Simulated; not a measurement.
# BrI2NLi6, PBE: a self-consistent calculation at fixed positions

Program: an electronic-structure code (development build), plane waves with its own PAW datasets. The cell is strained, with displaced atoms. It was generated, and needn't be a real material.

## Input

Lengths are in Å, energies in eV and positions fractional. Keys for the starting density, mixing and convergence are left out.

```yaml
crystal:
  lattice:
    - [-0.054338, 4.673886, 4.656829]
    - [4.648884, -0.043426, 4.645917]
    - [4.550909, 4.564998, 0.05455]
  atoms:
    - { symbol: Br, position: [0.005638, 0.003897, 0.013024] }
    - { symbol: I, position: [0.752484, 0.771508, 0.725552] }
    - { symbol: I, position: [0.249015, 0.251273, 0.249906] }
    - { symbol: "N", position: [0.507613, 0.500294, 0.503703] }
    - { symbol: Li, position: [0.684246, 0.33393, 0.678562] }
    - { symbol: Li, position: [0.687528, 0.345893, 0.297895] }
    - { symbol: Li, position: [0.332053, 0.662884, 0.314275] }
    - { symbol: Li, position: [0.311783, 0.693372, 0.674449] }
    - { symbol: Li, position: [0.677322, 0.711092, 0.318544] }
    - { symbol: Li, position: [0.318284, 0.313433, 0.686415] }
kpoints:
  mp_grid: { grid: [4, 4, 4], shift: [0.5, 0.0, 0.5] }
magnetization:
  spin_polarized: false
scf:
  occupations: { method: fermi_dirac }
  lower_state_search: "off"
hamiltonian:
  pseudopotentials: { kind: paw }
  xc: pbe
basis:
  ecutwfc: 420
```

## Result

- Free energy: -19428.9732 eV per cell, -1942.8973 eV per atom (its zero depends on the PAW datasets)
- Energy extrapolated to zero smearing: -19428.9732 eV per cell
- Valence electrons: 64
- k-points at the start of the run: 32
- Spin: not polarised

Electrons near each atom are the smooth valence density's integral over a sphere (radii in Å: Br 1.40, I 1.40, N 1.02, Li 1.40). The spheres may overlap, only waves up to 11 Å⁻¹ are summed, and the values aren't ionic charges.

| Atom | Electrons |
|---|---|
| Br 1 | 6.09 |
| I 2 | 15.11 |
| I 3 | 15.11 |
| N 4 | 5.16 |
| Li 5 | 3.70 |
| Li 6 | 3.60 |
| Li 7 | 3.53 |
| Li 8 | 3.51 |
| Li 9 | 3.30 |
| Li 10 | 3.36 |

Long-wave Fourier components of the smooth valence density, as its integral over the cell times exp(-iG·r), in electrons:

| h k l | d, Å | Re | Im |
|---|---|---|---|
| 1 0 0 | 5.413 | -5.20 | 0.12 |
| 0 1 0 | 5.397 | -3.83 | 0.11 |
| 1 1 1 | 5.330 | -4.96 | -0.18 |
| 0 0 1 | 5.246 | -7.39 | -0.66 |
| 1 0 1 | 4.639 | -10.9 | -2.39 |
| 0 1 1 | 4.625 | -11.1 | -0.95 |
| 1 1 0 | 4.624 | -11.3 | 0.98 |
| 1 -1 0 | 3.331 | 28.9 | 1.41 |
| 2 1 1 | 3.299 | 27.9 | -0.95 |
| 1 2 1 | 3.286 | 27.8 | -1.64 |
| 1 0 -1 | 3.254 | 27.6 | -1.84 |
| 0 1 -1 | 3.252 | 27.4 | -3.49 |
| 1 1 2 | 3.223 | 27.3 | 0.06 |
| 2 0 1 | 2.830 | 0.51 | -0.31 |

This state isn't known to be the ground state.
